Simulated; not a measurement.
# Au4In6Rb, r2SCAN: a self-consistent calculation at fixed positions

Program: an electronic-structure code (development build), plane waves with its own PAW datasets. The cell is strained, with displaced atoms. It was generated, and needn't be a real material.

## Input

Lengths are in Å, energies in eV and positions fractional. Keys for the starting density, mixing and convergence are left out.

```yaml
crystal:
  lattice:
    - [7.892157, -0.001274, 0.001053]
    - [-3.947182, 6.834994, -0.001381]
    - [0.000585, -0.000548, 4.380733]
  atoms:
    - { symbol: Au, position: [0.325836, 0.676086, 0.016176] }
    - { symbol: Au, position: [0.791873, 0.216101, 0.52098] }
    - { symbol: Au, position: [0.39542, 0.195527, 0.475465] }
    - { symbol: Au, position: [0.778318, 0.570541, 0.461606] }
    - { symbol: In, position: [0.181275, 0.798054, 0.502206] }
    - { symbol: In, position: [0.622053, 0.825587, 0.489242] }
    - { symbol: In, position: [0.195311, 0.396411, 0.49483] }
    - { symbol: In, position: [0.527471, 0.463261, 0.002632] }
    - { symbol: In, position: [0.927623, 0.471043, 0.002621] }
    - { symbol: In, position: [0.547618, 0.073008, 0.999673] }
    - { symbol: Rb, position: [0.004148, 0.008918, 0.009334] }
kpoints:
  mp_grid: { grid: [3, 3, 4], shift: [0.0, 0.0, 0.5] }
magnetization:
  spin_polarized: false
scf:
  occupations: { method: fermi_dirac }
  lower_state_search: "off"
hamiltonian:
  pseudopotentials: { kind: paw }
  xc: r2scan
basis:
  ecutwfc: 500
```

## Result

- Free energy: -89605.6695 eV per cell, -8145.9700 eV per atom (its zero depends on the PAW datasets)
- Energy extrapolated to zero smearing: -89605.6081 eV per cell
- Valence electrons: 163
- k-points at the start of the run: 18
- Spin: not polarised

Electrons near each atom are the smooth valence density's integral over a sphere (radii in Å: Au 1.40, In 1.40, Rb 1.40). The spheres may overlap, only waves up to 11 Å⁻¹ are summed, and the values aren't ionic charges.

| Atom | Electrons |
|---|---|
| Au 1 | 18.05 |
| Au 2 | 18.06 |
| Au 3 | 17.99 |
| Au 4 | 18.04 |
| In 5 | 11.54 |
| In 6 | 11.50 |
| In 7 | 11.52 |
| In 8 | 11.55 |
| In 9 | 11.62 |
| In 10 | 11.58 |
| Rb 11 | 7.54 |

Long-wave Fourier components of the smooth valence density, as its integral over the cell times exp(-iG·r), in electrons:

| h k l | d, Å | Re | Im |
|---|---|---|---|
| 1 -1 0 | 6.836 | -21.6 | -6.15 |
| 0 1 0 | 6.834 | -18.9 | -6.27 |
| 1 0 0 | 6.834 | -18.0 | 4.67 |
| 0 0 1 | 4.381 | -23.4 | -6.94 |
| 1 -2 0 | 3.946 | 3.25 | 4.27 |
| 2 -1 0 | 3.946 | -0.41 | -2.00 |
| 1 1 0 | 3.945 | 1.44 | -0.61 |
| 1 -1 1 | 3.689 | -10.3 | 9.43 |
| 0 1 -1 | 3.688 | -8.02 | 10.4 |
| 1 0 1 | 3.688 | -6.56 | -9.63 |
| 1 0 -1 | 3.688 | -5.15 | -14.2 |
| 1 -1 -1 | 3.688 | -2.25 | 15.4 |
| 0 1 1 | 3.688 | -2.79 | 16.9 |
| 2 -2 0 | 3.418 | -5.45 | -18.3 |

This state isn't known to be the ground state.
